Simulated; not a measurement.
# Pd3Tl3Dy3, PBE: a self-consistent calculation at fixed positions

Program: an electronic-structure code (development build), plane waves with its own PAW datasets. The cell is disordered. It was generated, and needn't be a real material.

## Input

Lengths are in Å, energies in eV and positions fractional. Keys for the starting density, mixing and convergence are left out.

```yaml
crystal:
  lattice:
    - [5.865693, -0.893454, 0.258033]
    - [0.871487, 4.939906, 0.535692]
    - [0.760066, -0.895675, 7.388489]
  atoms:
    - { symbol: Pd, position: [0.431696, 0.071627, 0.30658] }
    - { symbol: Pd, position: [0.687935, 0.072753, 0.978557] }
    - { symbol: Pd, position: [0.218975, 0.875849, 0.650037] }
    - { symbol: Tl, position: [0.990786, 0.34728, 0.67947] }
    - { symbol: Tl, position: [0.118158, 0.140254, 0.048029] }
    - { symbol: Tl, position: [0.94327, 0.636739, 0.984144] }
    - { symbol: Dy, position: [0.160566, 0.579426, 0.317225] }
    - { symbol: Dy, position: [0.456093, 0.572061, 0.910313] }
    - { symbol: Dy, position: [0.731136, 0.893062, 0.56835] }
kpoints:
  mp_grid: { grid: [3, 4, 3], shift: [0.5, 0.0, 0.5] }
magnetization:
  spin_polarized: false
scf:
  occupations: { method: fermi_dirac }
  lower_state_search: "off"
hamiltonian:
  pseudopotentials: { kind: paw }
  xc: pbe
basis:
  ecutwfc: 420
```

## Result

- Free energy: -87056.9929 eV per cell, -9672.9992 eV per atom (its zero depends on the PAW datasets)
- Energy extrapolated to zero smearing: -87055.8060 eV per cell
- Valence electrons: 153
- k-points at the start of the run: 19
- Spin: not polarised

Electrons near each atom are the smooth valence density's integral over a sphere (radii in Å: Pd 1.40, Tl 1.40, Dy 1.40). The spheres may overlap, only waves up to 11 Å⁻¹ are summed, and the values aren't ionic charges.

| Atom | Electrons |
|---|---|
| Pd 1 | 17.20 |
| Pd 2 | 17.34 |
| Pd 3 | 17.29 |
| Tl 4 | 11.53 |
| Tl 5 | 11.49 |
| Tl 6 | 11.64 |
| Dy 7 | 17.99 |
| Dy 8 | 17.99 |
| Dy 9 | 17.91 |

Long-wave Fourier components of the smooth valence density, as its integral over the cell times exp(-iG·r), in electrons:

| h k l | d, Å | Re | Im |
|---|---|---|---|
| 0 0 1 | 7.383 | 9.86 | 8.93 |
| 1 0 0 | 5.859 | 1.85 | -12.7 |
| 0 1 0 | 5.043 | 16.1 | 14.2 |
| 1 0 1 | 4.999 | -21.4 | 14.2 |
| 1 0 -1 | 4.267 | 9.11 | 3.74 |
| 0 1 1 | 4.165 | -22.9 | -11.8 |
| 0 1 -1 | 4.163 | -2.89 | -13.2 |
| 1 1 0 | 3.875 | -11.0 | 16.9 |
| 1 -1 0 | 3.771 | -20.5 | 16.2 |
| 0 0 2 | 3.692 | 14.5 | 2.74 |
| 1 1 1 | 3.593 | 32.6 | 20.5 |
| 1 -1 1 | 3.508 | 1.44 | 16.9 |
| 1 0 2 | 3.379 | 6.34 | 7.75 |
| 1 1 -1 | 3.289 | -2.95 | -20.4 |

This state isn't known to be the ground state.
